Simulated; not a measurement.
# S2In2, PBE: a self-consistent calculation at fixed positions

Program: an electronic-structure code (development build), plane waves with its own PAW datasets. The cell is a known structure type with other elements put in, then strained and with its atoms displaced. It was generated, and needn't be a real material.

## Input

Lengths are in Å, energies in eV and positions fractional. Keys for the starting density, mixing and convergence are left out.

```yaml
crystal:
  lattice:
    - [1.930393, 3.346402, 0.011233]
    - [-1.95214, 3.358958, -0.000343]
    - [0.031317, -2.222047, 8.130391]
  atoms:
    - { symbol: S, position: [0.642405, 0.620158, 0.851618] }
    - { symbol: In, position: [0.993154, 0.999595, 0.99574] }
    - { symbol: S, position: [0.793249, 0.844502, 0.483275] }
    - { symbol: In, position: [0.080561, 0.123805, 0.318891] }
kpoints:
  mp_grid: { grid: [5, 5, 3], shift: [0.0, 0.5, 0.5] }
magnetization:
  spin_polarized: false
scf:
  occupations: { method: methfessel_paxton, width: 0.0484 }
  lower_state_search: "off"
hamiltonian:
  pseudopotentials: { kind: paw }
  xc: pbe
basis:
  ecutwfc: 420
```

## Result

- Free energy: -13001.6919 eV per cell, -3250.4230 eV per atom (its zero depends on the PAW datasets)
- Energy extrapolated to zero smearing: -13001.6919 eV per cell
- Valence electrons: 38
- k-points at the start of the run: 38
- Spin: not polarised

Electrons near each atom are the smooth valence density's integral over a sphere (radii in Å: S 1.32, In 1.40). The spheres may overlap, only waves up to 11 Å⁻¹ are summed, and the values aren't ionic charges.

| Atom | Electrons |
|---|---|
| S 1 | 5.31 |
| In 2 | 11.56 |
| S 3 | 5.23 |
| In 4 | 11.48 |

Long-wave Fourier components of the smooth valence density, as its integral over the cell times exp(-iG·r), in electrons:

| h k l | d, Å | Re | Im |
|---|---|---|---|
| 0 0 1 | 8.134 | 4.67 | -6.64 |
| 0 0 2 | 4.067 | 5.90 | 12.0 |
| 0 1 0 | 3.336 | 13.6 | -0.98 |
| 1 0 0 | 3.322 | 14.3 | 1.82 |
| 1 1 -1 | 3.320 | 13.5 | 1.30 |
| 0 1 -1 | 3.251 | 9.20 | 8.17 |
| 1 1 0 | 3.236 | 8.11 | -8.15 |
| 1 0 -1 | 3.225 | 8.25 | 8.33 |
| 1 0 1 | 2.945 | -1.44 | -6.53 |
| 0 1 1 | 2.945 | -3.15 | -5.19 |
| 1 1 -2 | 2.934 | -2.85 | 6.19 |
| 0 1 -2 | 2.777 | 3.61 | 1.86 |
| 1 1 1 | 2.768 | 3.36 | -1.64 |
| 1 0 -2 | 2.753 | 3.54 | 0.42 |

This state isn't known to be the ground state.
